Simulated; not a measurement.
# Hg4K4O4, PBEsol with spin-orbit coupling: a self-consistent calculation at fixed positions

Program: an electronic-structure code (development build), plane waves with its own PAW datasets. The cell is a known structure type with other elements put in, at an estimated volume. It was generated, and needn't be a real material.

## Input

Lengths are in Å, energies in eV and positions fractional. Keys for the starting density, mixing and convergence are left out.

```yaml
crystal:
  lattice:
    - [0.0, 0.0, 6.184079]
    - [5.087878, -5.087878, 3.09204]
    - [5.087878, 5.087878, -3.09204]
  atoms:
    - { symbol: Hg, position: [0.1464, 0.0, 0.2928] }
    - { symbol: Hg, position: [0.1464, 0.7072, 0.0] }
    - { symbol: Hg, position: [0.8536, 0.0, 0.7072] }
    - { symbol: Hg, position: [0.8536, 0.2928, 0.0] }
    - { symbol: K, position: [0.5, 0.7007, 0.7007] }
    - { symbol: K, position: [0.2007, 0.2993, 0.7007] }
    - { symbol: K, position: [0.5, 0.2993, 0.2993] }
    - { symbol: K, position: [0.7993, 0.7007, 0.2993] }
    - { symbol: O, position: [0.0, 0.292, 0.292] }
    - { symbol: O, position: [0.292, 0.708, 0.292] }
    - { symbol: O, position: [0.0, 0.708, 0.708] }
    - { symbol: O, position: [0.708, 0.292, 0.708] }
kpoints:
  mp_grid: { grid: [4, 3, 3], shift: [0.5, 0.0, 0.0] }
magnetization:
  noncollinear: true
  spin_orbit: true
scf:
  occupations: { method: fermi_dirac }
hamiltonian:
  pseudopotentials: { kind: paw_fr }
  xc: pbesol
basis:
  ecutwfc: 420
```

## Result

- Free energy: -63134.9436 eV per cell, -5261.2453 eV per atom (its zero depends on the PAW datasets)
- Energy extrapolated to zero smearing: -63134.8266 eV per cell
- Valence electrons: 140
- k-points at the start of the run: 12
- Spin: spinor wavefunctions, with every site's spin moment under 0.01 μB

Electrons near each atom are the smooth valence density's integral over a sphere (radii in Å: Hg 1.40, K 1.40, O 0.95). The spheres may overlap, only waves up to 11 Å⁻¹ are summed, and the values aren't ionic charges.

| Atom | Electrons |
|---|---|
| Hg 1 | 18.68 |
| Hg 2 | 18.68 |
| Hg 3 | 18.68 |
| Hg 4 | 18.68 |
| K 5 | 7.81 |
| K 6 | 7.81 |
| K 7 | 7.81 |
| K 8 | 7.81 |
| O 9 | 5.52 |
| O 10 | 5.52 |
| O 11 | 5.52 |
| O 12 | 5.52 |

Long-wave Fourier components of the smooth valence density, as its integral over the cell times exp(-iG·r), in electrons:

| h k l | d, Å | Re | Im |
|---|---|---|---|
| 0 0 1 | 7.195 | 11.1 | 0.00 |
| 0 1 0 | 7.195 | 11.1 | 0.00 |
| 1 0 -1 | 5.285 | 39.3 | 0.00 |
| 1 1 -1 | 5.285 | 39.3 | 0.00 |
| 1 0 0 | 5.285 | 39.3 | 0.00 |
| 1 1 0 | 5.285 | 39.3 | 0.00 |
| 0 1 1 | 5.088 | -13.6 | 0.00 |
| 0 1 -1 | 5.088 | -13.6 | 0.00 |
| 1 0 1 | 3.665 | -7.27 | 0.00 |
| 1 -1 -1 | 3.665 | -7.27 | 0.00 |
| 1 0 -2 | 3.665 | -7.27 | 0.00 |
| 1 1 1 | 3.665 | -7.27 | 0.00 |
| 1 1 -2 | 3.665 | -7.28 | 0.00 |
| 1 2 0 | 3.665 | -7.27 | 0.00 |

This state isn't known to be the ground state.
